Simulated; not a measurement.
# Ge2, PBE: a self-consistent calculation at fixed positions

Program: an electronic-structure code (development build), plane waves with its own PAW datasets. The system is an isolated atom, molecule or cluster in a periodic box.

## Input

Lengths are in Å, energies in eV and positions fractional. Keys for the starting density, mixing and convergence are left out.

```yaml
crystal:
  lattice:
    - [10.242107, 0.0, 0.0]
    - [0.0, 10.6044, 0.0]
    - [0.0, 0.0, 7.094722]
  atoms:
    - { symbol: Ge, position: [0.805388, 0.77408, 0.961154] }
    - { symbol: Ge, position: [0.057997, 0.605371, 0.877392] }
kpoints:
  mp_grid: { grid: [1, 1, 1], shift: [0.0, 0.0, 0.0] }
magnetization:
  spin_polarized: false
scf:
  occupations: { method: fermi_dirac }
  lower_state_search: "off"
hamiltonian:
  pseudopotentials: { kind: paw }
  xc: pbe
basis:
  ecutwfc: 420
```

## Result

- Free energy: -8584.0629 eV per cell, -4292.0314 eV per atom (its zero depends on the PAW datasets)
- Energy extrapolated to zero smearing: -8583.9188 eV per cell
- Valence electrons: 28
- k-points at the start of the run: 1
- Spin: not polarised

Electrons near each atom are the smooth valence density's integral over a sphere (radii in Å: Ge 1.40). The spheres may overlap, only waves up to 11 Å⁻¹ are summed, and the values aren't ionic charges.

| Atom | Electrons |
|---|---|
| Ge 1 | 12.32 |
| Ge 2 | 12.32 |

Long-wave Fourier components of the smooth valence density, as its integral over the cell times exp(-iG·r), in electrons:

| h k l | d, Å | Re | Im |
|---|---|---|---|
| 0 1 0 | 10.604 | -8.57 | 21.5 |
| 1 0 0 | 10.242 | 17.1 | 7.82 |
| 1 1 0 | 7.367 | -18.0 | 17.2 |
| 1 -1 0 | 7.367 | 0.32 | -6.37 |
| 0 0 1 | 7.095 | 21.7 | 12.1 |
| 0 1 1 | 5.897 | -13.5 | 11.0 |
| 0 1 -1 | 5.897 | 3.07 | 23.7 |
| 1 0 1 | 5.832 | 12.7 | 17.2 |
| 1 0 -1 | 5.832 | 12.1 | -0.95 |
| 0 2 0 | 5.302 | -8.56 | -8.10 |
| 2 0 0 | 5.121 | -0.20 | -0.23 |
| 1 1 1 | 5.110 | -23.2 | 6.06 |
| 1 1 -1 | 5.110 | -6.13 | 19.8 |
| 1 -1 1 | 5.110 | 6.19 | -9.93 |

This state isn't known to be the ground state.
